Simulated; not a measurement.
# V8Sb2F4, PBEsol +U: a self-consistent calculation at fixed positions

Program: an electronic-structure code (development build), plane waves with its own PAW datasets. The cell is a stack of two films. It was generated, and needn't be a real material.

## Input

Lengths are in Å, energies in eV and positions fractional. Keys for the starting density, mixing and convergence are left out.

```yaml
crystal:
  lattice:
    - [4.715403, -0.043943, 0.153507]
    - [-0.043943, 4.770427, 0.007651]
    - [0.290821, 0.014494, 8.814674]
  atoms:
    - { symbol: V, position: [0.960044, 0.627517, 0.204788], spin: 2.0 }
    - { symbol: V, position: [0.225007, 0.37756, 0.477663], spin: 2.0 }
    - { symbol: V, position: [0.464963, 0.629465, 0.206771], spin: 2.0 }
    - { symbol: V, position: [0.211964, 0.872335, 0.476379], spin: 2.0 }
    - { symbol: V, position: [0.718431, 0.126057, 0.340951], spin: 2.0 }
    - { symbol: V, position: [0.719924, 0.123163, 0.063226], spin: 2.0 }
    - { symbol: Sb, position: [0.71838, 0.63059, 0.471805] }
    - { symbol: Sb, position: [0.214235, 0.129226, 0.20495] }
    - { symbol: F, position: [0.863406, 0.287323, 0.686355] }
    - { symbol: F, position: [0.748905, 0.786197, 0.86035] }
    - { symbol: F, position: [0.255447, 0.673111, 0.684562] }
    - { symbol: F, position: [0.366387, 0.173045, 0.856742] }
    - { symbol: V, position: [0.568257, 0.978427, 0.691454], spin: 2.0 }
    - { symbol: V, position: [0.069978, 0.477199, 0.863382], spin: 2.0 }
kpoints:
  mp_grid: { grid: [4, 4, 2], shift: [0.5, 0.5, 0.5] }
magnetization:
  spin_polarized: true
scf:
  occupations: { method: fermi_dirac }
hamiltonian:
  pseudopotentials: { kind: paw }
  xc: pbesol
  hubbard:
    projectors: all-electron-ortho-atomic
    sites: [{ species: V, l: d, u_eff: 4.32 }]
basis:
  ecutwfc: 420
```

## Result

- Free energy: -39072.7427 eV per cell, -2790.9102 eV per atom (its zero depends on the PAW datasets)
- Energy extrapolated to zero smearing: -39072.7110 eV per cell
- Valence electrons: 162
- k-points at the start of the run: 16
- Spin: collinear
- Total spin moment of the cell: about 6.4 μB

Electrons near each atom are the smooth valence density's integral over a sphere (radii in Å: V 1.40, Sb 1.40, F 0.96). The spheres may overlap, only waves up to 11 Å⁻¹ are summed, and the values aren't ionic charges. The spin moments are the program's own, from other spheres that don't overlap.

| Atom | Electrons | Spin moment, μB |
|---|---|---|
| V 1 | 12.66 | -2.43 |
| V 2 | 12.53 | 2.42 |
| V 3 | 12.56 | 2.35 |
| V 4 | 12.69 | -2.15 |
| V 5 | 12.59 | -2.46 |
| V 6 | 12.17 | 2.63 |
| Sb 7 | 13.78 | 0.03 |
| Sb 8 | 13.73 | -0.01 |
| F 9 | 6.74 | 0.01 |
| F 10 | 6.72 | 0.01 |
| F 11 | 6.80 | 0.01 |
| F 12 | 6.76 | 0.02 |
| V 13 | 12.56 | 2.03 |
| V 14 | 12.13 | 2.16 |

Long-wave Fourier components of the smooth valence density, as its integral over the cell times exp(-iG·r), in electrons:

| h k l | d, Å | Re | Im |
|---|---|---|---|
| 0 0 1 | 8.800 | -15.9 | -14.4 |
| 0 1 0 | 4.770 | 0.18 | 0.64 |
| 1 0 0 | 4.707 | -0.10 | 0.61 |
| 0 0 2 | 4.400 | -14.0 | 1.31 |
| 1 0 1 | 4.269 | 4.32 | 5.79 |
| 0 1 1 | 4.201 | 2.16 | -10.1 |
| 0 1 -1 | 4.186 | 3.93 | -9.84 |
| 1 0 -1 | 4.042 | 2.89 | 8.65 |
| 1 -1 0 | 3.382 | -15.4 | 10.8 |
| 1 0 2 | 3.325 | 1.87 | 6.46 |
| 1 1 0 | 3.320 | -20.5 | 5.15 |
| 0 1 2 | 3.241 | 0.15 | -6.31 |
| 0 1 -2 | 3.228 | -5.82 | 5.66 |
| 1 -1 1 | 3.205 | -11.5 | -13.4 |

This state isn't known to be the ground state.
